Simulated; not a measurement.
# Pt3Sn, r2SCAN: a self-consistent calculation at fixed positions

Program: an electronic-structure code (development build), plane waves with its own PAW datasets. The cell is a known structure type with other elements put in, at an estimated volume. It was generated, and needn't be a real material.

## Input

Lengths are in Å, energies in eV and positions fractional. Keys for the starting density, mixing and convergence are left out.

```yaml
crystal:
  lattice:
    - [4.050174, 0.0, 0.0]
    - [0.0, 4.050174, 0.0]
    - [0.0, 0.0, 4.050174]
  atoms:
    - { symbol: Pt, position: [0.5, 0.5, 0.0] }
    - { symbol: Pt, position: [0.0, 0.5, 0.5] }
    - { symbol: Pt, position: [0.5, 0.0, 0.5] }
    - { symbol: Sn, position: [0.0, 0.0, 0.0] }
kpoints:
  mp_grid: { grid: [5, 5, 5], shift: [0.5, 0.5, 0.5] }
magnetization:
  spin_polarized: false
scf:
  occupations: { method: fermi_dirac }
  lower_state_search: "off"
hamiltonian:
  pseudopotentials: { kind: paw }
  xc: r2scan
basis:
  ecutwfc: 500
```

## Result

- Free energy: -43650.5747 eV per cell, -10912.6437 eV per atom (its zero depends on the PAW datasets)
- Energy extrapolated to zero smearing: -43650.5556 eV per cell
- Valence electrons: 68
- k-points at the start of the run: 10
- Spin: not polarised

Electrons near each atom are the smooth valence density's integral over a sphere (radii in Å: Pt 1.40, Sn 1.40). The spheres may overlap, only waves up to 11 Å⁻¹ are summed, and the values aren't ionic charges.

| Atom | Electrons |
|---|---|
| Pt 1 | 17.05 |
| Pt 2 | 17.05 |
| Pt 3 | 17.05 |
| Sn 4 | 12.30 |

Long-wave Fourier components of the smooth valence density, as its integral over the cell times exp(-iG·r), in electrons:

| h k l | d, Å | Re | Im |
|---|---|---|---|
| 0 0 1 | 4.050 | -3.51 | 0.00 |
| 0 1 0 | 4.050 | -3.51 | 0.00 |
| 1 0 0 | 4.050 | -3.51 | 0.00 |
| 0 1 1 | 2.864 | -2.64 | 0.00 |
| 0 1 -1 | 2.864 | -2.64 | 0.00 |
| 1 0 1 | 2.864 | -2.64 | 0.00 |
| 1 0 -1 | 2.864 | -2.64 | 0.00 |
| 1 1 0 | 2.864 | -2.64 | 0.00 |
| 1 -1 0 | 2.864 | -2.64 | 0.00 |
| 1 1 1 | 2.338 | 30.8 | 0.00 |
| 1 1 -1 | 2.338 | 30.8 | 0.00 |
| 1 -1 1 | 2.338 | 30.8 | 0.00 |
| 1 -1 -1 | 2.338 | 30.8 | 0.00 |
| 0 0 2 | 2.025 | 24.9 | 0.00 |

This state isn't known to be the ground state.
